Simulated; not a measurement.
# Lu2O8Cr2, r2SCAN: a self-consistent calculation at fixed positions

Program: an electronic-structure code (development build), plane waves with its own PAW datasets. The cell matches entry 7222222 of the Crystallography Open Database, at 0.972 times its volume per atom.

## Input

Lengths are in Å, energies in eV and positions fractional. Keys for the starting density, mixing and convergence are left out.

```yaml
crystal:
  lattice:
    - [-3.476754, 3.476754, 3.066297]
    - [3.476754, -3.476754, 3.066297]
    - [3.476754, 3.476754, -3.066297]
  atoms:
    - { symbol: Lu, position: [0.0, 0.0, 0.0] }
    - { symbol: Lu, position: [0.75, 0.25, 0.5] }
    - { symbol: O, position: [0.511, 0.331, 0.18] }
    - { symbol: O, position: [0.081, 0.401, 0.32] }
    - { symbol: O, position: [0.151, 0.331, 0.82] }
    - { symbol: O, position: [0.081, 0.761, 0.68] }
    - { symbol: O, position: [0.239, 0.919, 0.32] }
    - { symbol: O, position: [0.669, 0.489, 0.82] }
    - { symbol: O, position: [0.599, 0.919, 0.68] }
    - { symbol: O, position: [0.669, 0.849, 0.18] }
    - { symbol: Cr, position: [0.5, 0.5, 0.0] }
    - { symbol: Cr, position: [0.25, 0.75, 0.5] }
kpoints:
  mp_grid: { grid: [4, 4, 4], shift: [0.5, 0.5, 0.5] }
magnetization:
  spin_polarized: false
scf:
  occupations: { method: fermi_dirac, width: 0.0345 }
  lower_state_search: "off"
hamiltonian:
  pseudopotentials: { kind: paw }
  xc: r2scan
basis:
  ecutwfc: 500
```

## Result

- Free energy: -40812.8121 eV per cell, -3401.0677 eV per atom (its zero depends on the PAW datasets)
- Energy extrapolated to zero smearing: -40812.7893 eV per cell
- Valence electrons: 126
- k-points at the start of the run: 11
- Spin: not polarised

Electrons near each atom are the smooth valence density's integral over a sphere (radii in Å: Lu 1.40, O 0.95, Cr 1.40). The spheres may overlap, only waves up to 11 Å⁻¹ are summed, and the values aren't ionic charges.

| Atom | Electrons |
|---|---|
| Lu 1 | 22.91 |
| Lu 2 | 22.91 |
| O 3 | 5.84 |
| O 4 | 5.84 |
| O 5 | 5.84 |
| O 6 | 5.84 |
| O 7 | 5.84 |
| O 8 | 5.84 |
| O 9 | 5.84 |
| O 10 | 5.84 |
| Cr 11 | 17.30 |
| Cr 12 | 17.30 |

Long-wave Fourier components of the smooth valence density, as its integral over the cell times exp(-iG·r), in electrons:

| h k l | d, Å | Re | Im |
|---|---|---|---|
| 0 1 0 | 4.599 | 7.25 | -7.25 |
| 0 1 -1 | 4.599 | 7.25 | 7.25 |
| 1 0 0 | 4.599 | 7.25 | 7.25 |
| 1 0 -1 | 4.599 | 7.25 | -7.25 |
| 1 -1 -1 | 3.477 | 64.0 | 0.00 |
| 1 -1 1 | 3.477 | 64.0 | 0.00 |
| 0 1 1 | 2.773 | 0.64 | 0.64 |
| 0 1 -2 | 2.773 | 0.64 | -0.64 |
| 1 0 -2 | 2.773 | 0.64 | 0.64 |
| 1 -2 0 | 2.773 | 0.64 | -0.64 |
| 1 -2 1 | 2.773 | 0.64 | 0.64 |
| 2 -1 0 | 2.773 | 0.64 | -0.64 |
| 2 -1 -1 | 2.773 | 0.64 | 0.64 |
| 1 0 1 | 2.773 | 0.64 | -0.64 |

This state isn't known to be the ground state.
